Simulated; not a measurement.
# C3OH6, r2SCAN: a self-consistent calculation at fixed positions

Program: an electronic-structure code (development build), plane waves with its own PAW datasets. The system is an isolated atom, molecule or cluster in a periodic box.

## Input

Lengths are in Å, energies in eV and positions fractional. Keys for the starting density, mixing and convergence are left out.

```yaml
crystal:
  lattice:
    - [14.739289, 0.0, 0.0]
    - [0.0, 13.826092, 0.0]
    - [0.0, 0.0, 14.42535]
  atoms:
    - { symbol: C, position: [0.589263542, 0.53039005, 0.431738788] }
    - { symbol: O, position: [0.499347326, 0.489694282, 0.429730459] }
    - { symbol: C, position: [0.459640763, 0.529311406, 0.507288378] }
    - { symbol: C, position: [0.405661439, 0.469824888, 0.563950352] }
    - { symbol: H, position: [0.590855727, 0.600966362, 0.429950773] }
    - { symbol: H, position: [0.629373888, 0.499471487, 0.378692038] }
    - { symbol: H, position: [0.625964781, 0.502703958, 0.49328959] }
    - { symbol: H, position: [0.463476556, 0.604894469, 0.525284745] }
    - { symbol: H, position: [0.40344594, 0.395105531, 0.550294405] }
    - { symbol: H, position: [0.370626112, 0.494559183, 0.621307962] }
kpoints:
  mp_grid: { grid: [1, 1, 1], shift: [0.0, 0.0, 0.0] }
magnetization:
  spin_polarized: true
scf:
  occupations: { method: fermi_dirac }
hamiltonian:
  pseudopotentials: { kind: paw }
  xc: r2scan
total_charge: -1
basis:
  ecutwfc: 500
```

## Result

- Free energy: -1418.6560 eV per cell, -141.8656 eV per atom (its zero depends on the PAW datasets)
- Energy extrapolated to zero smearing: -1418.6379 eV per cell
- Valence electrons: 25
- k-points at the start of the run: 1
- Spin: collinear, with every site's spin moment under 0.01 μB

Electrons near each atom are the smooth valence density's integral over a sphere (radii in Å: C 1.06, O 0.95, H 0.66). The spheres may overlap, only waves up to 11 Å⁻¹ are summed, and the values aren't ionic charges.

| Atom | Electrons |
|---|---|
| C 1 | 4.88 |
| O 2 | 5.98 |
| C 3 | 4.73 |
| C 4 | 4.56 |
| H 5 | 1.05 |
| H 6 | 0.93 |
| H 7 | 0.87 |
| H 8 | 0.89 |
| H 9 | 0.92 |
| H 10 | 0.94 |

Long-wave Fourier components of the smooth valence density, as its integral over the cell times exp(-iG·r), in electrons:

| h k l | d, Å | Re | Im |
|---|---|---|---|
| 1 0 0 | 14.739 | -20.8 | -0.64 |
| 0 0 1 | 14.425 | -21.5 | -2.44 |
| 0 1 0 | 13.826 | -22.5 | 0.90 |
| 1 0 1 | 10.309 | 21.9 | 3.20 |
| 1 0 -1 | 10.309 | 15.8 | -1.66 |
| 1 1 0 | 10.084 | 18.6 | -0.17 |
| 1 -1 0 | 10.084 | 20.8 | 1.44 |
| 0 1 1 | 9.982 | 21.1 | 1.63 |
| 0 1 -1 | 9.982 | 19.6 | -3.23 |
| 1 1 1 | 8.265 | -20.2 | -2.27 |
| 1 1 -1 | 8.265 | -13.4 | 2.45 |
| 1 -1 1 | 8.265 | -21.1 | -3.88 |
| 1 -1 -1 | 8.265 | -16.5 | 0.99 |
| 2 0 0 | 7.370 | 13.3 | 1.54 |

This state isn't known to be the ground state.
